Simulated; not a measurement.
# Cr2Fe2O5, PBE: a self-consistent calculation at fixed positions

Program: an electronic-structure code (development build), plane waves with its own PAW datasets. The cell is a crystal's, with a point defect. It was generated, and needn't be a real material.

## Input

Lengths are in Å, energies in eV and positions fractional. Keys for the starting density, mixing and convergence are left out.

```yaml
crystal:
  lattice:
    - [2.640338, 4.471712, -0.057216]
    - [-2.542875, 4.415441, -0.036975]
    - [-2.593917, 1.403203, 4.735056]
  atoms:
    - { symbol: Cr, position: [0.381226, 0.288999, 0.071941] }
    - { symbol: Cr, position: [0.662625, 0.685461, 0.949155] }
    - { symbol: Fe, position: [0.114787, 0.702923, 0.426264] }
    - { symbol: Fe, position: [0.829233, 0.302117, 0.578522] }
    - { symbol: O, position: [0.551302, 0.172772, 0.780033] }
    - { symbol: O, position: [0.912313, 0.536919, 0.761757] }
    - { symbol: O, position: [0.459767, 0.786649, 0.26039] }
    - { symbol: O, position: [0.735283, 0.185109, 0.2681] }
    - { symbol: O, position: [0.079244, 0.480475, 0.220402] }
kpoints:
  mp_grid: { grid: [4, 5, 4], shift: [0.0, 0.0, 0.5] }
magnetization:
  spin_polarized: false
scf:
  occupations: { method: fermi_dirac }
  lower_state_search: "off"
hamiltonian:
  pseudopotentials: { kind: paw }
  xc: pbe
basis:
  ecutwfc: 420
```

## Result

- Free energy: -18548.1031 eV per cell, -2060.9003 eV per atom (its zero depends on the PAW datasets)
- Energy extrapolated to zero smearing: -18547.8236 eV per cell
- Valence electrons: 90
- k-points at the start of the run: 40
- Spin: not polarised

Electrons near each atom are the smooth valence density's integral over a sphere (radii in Å: Cr 1.40, Fe 1.40, O 0.95). The spheres may overlap, only waves up to 11 Å⁻¹ are summed, and the values aren't ionic charges.

| Atom | Electrons |
|---|---|
| Cr 1 | 14.03 |
| Cr 2 | 13.86 |
| Fe 3 | 15.52 |
| Fe 4 | 15.47 |
| O 5 | 5.61 |
| O 6 | 5.65 |
| O 7 | 5.56 |
| O 8 | 5.67 |
| O 9 | 5.64 |

Long-wave Fourier components of the smooth valence density, as its integral over the cell times exp(-iG·r), in electrons:

| h k l | d, Å | Re | Im |
|---|---|---|---|
| 0 0 1 | 4.740 | -1.50 | -6.37 |
| 1 0 0 | 4.286 | 0.82 | 10.6 |
| 1 1 0 | 4.266 | -3.19 | 5.70 |
| 0 1 1 | 4.229 | 6.12 | -2.29 |
| 1 0 -1 | 3.844 | -7.68 | -1.49 |
| 0 1 0 | 3.770 | -18.8 | -3.94 |
| 1 1 1 | 3.732 | -12.1 | -4.08 |
| 1 1 -1 | 2.804 | -31.2 | 2.15 |
| 1 0 1 | 2.771 | -36.5 | 0.07 |
| 0 1 2 | 2.768 | -31.4 | 6.61 |
| 2 1 0 | 2.595 | 26.8 | 6.73 |
| 1 -1 -1 | 2.591 | 23.4 | -2.07 |
| 1 2 1 | 2.547 | 30.3 | -1.22 |
| 1 0 -2 | 2.426 | -0.98 | -2.56 |

This state isn't known to be the ground state.
